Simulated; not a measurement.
# Pu2O2Br2, r2SCAN: a self-consistent calculation at fixed positions

Program: an electronic-structure code (development build), plane waves with its own PAW datasets. The cell matches entry 9009178 of the Crystallography Open Database, at 1.032 times its volume per atom.

## Input

Lengths are in Å, energies in eV and positions fractional. Keys for the starting density, mixing and convergence are left out.

```yaml
crystal:
  lattice:
    - [4.064849, 0.0, 0.0]
    - [0.0, 4.064849, 0.0]
    - [0.0, 0.0, 7.651659]
  atoms:
    - { symbol: Pu, position: [0.0, 0.5, 0.16] }
    - { symbol: Pu, position: [0.5, 0.0, 0.84] }
    - { symbol: O, position: [0.0, 0.0, 0.0] }
    - { symbol: O, position: [0.5, 0.5, 0.0] }
    - { symbol: Br, position: [0.0, 0.5, 0.64] }
    - { symbol: Br, position: [0.5, 0.0, 0.36] }
kpoints:
  mp_grid: { grid: [5, 5, 3], shift: [0.5, 0.5, 0.5] }
magnetization:
  spin_polarized: false
scf:
  occupations: { method: fermi_dirac, width: 0.1196 }
  lower_state_search: standard
hamiltonian:
  pseudopotentials: { kind: paw }
  xc: r2scan
basis:
  ecutwfc: 500
```

## Result

- Free energy: -36885.5187 eV per cell, -6147.5865 eV per atom (its zero depends on the PAW datasets)
- Energy extrapolated to zero smearing: -36885.2305 eV per cell
- Valence electrons: 58
- k-points at the start of the run: 38 (the crystal's symmetry wasn't imposed)
- Spin: not polarised

Electrons near each atom are the smooth valence density's integral over a sphere (radii in Å: Pu 1.40, O 0.95, Br 1.40). The spheres may overlap, only waves up to 11 Å⁻¹ are summed, and the values aren't ionic charges.

| Atom | Electrons |
|---|---|
| Pu 1 | 13.18 |
| Pu 2 | 13.18 |
| O 3 | 5.73 |
| O 4 | 5.73 |
| Br 5 | 6.13 |
| Br 6 | 6.13 |

Long-wave Fourier components of the smooth valence density, as the integral over the cell of the density times exp(-iG·r), in electrons:

| h k l | d, Å | Re | Im |
|---|---|---|---|
| 0 0 1 | 7.652 | 18.6 | 0.00 |
| 0 0 2 | 3.826 | 0.54 | 0.00 |
| 0 1 1 | 3.590 | -0.02 | 9.42 |
| 0 1 -1 | 3.590 | -0.01 | -9.43 |
| 1 0 1 | 3.590 | -0.02 | -9.42 |
| 1 0 -1 | 3.590 | -0.01 | 9.44 |
| 1 1 0 | 2.874 | -10.5 | 0.00 |
| 1 -1 0 | 2.874 | -10.5 | 0.01 |
| 0 1 2 | 2.786 | -0.05 | 17.1 |
| 0 1 -2 | 2.786 | -0.02 | -17.1 |
| 1 0 2 | 2.786 | -0.05 | -17.1 |
| 1 0 -2 | 2.786 | -0.02 | 17.1 |
| 1 1 1 | 2.691 | 4.44 | 0.00 |
| 1 1 -1 | 2.691 | 4.46 | 0.00 |

This state isn't known to be the ground state.
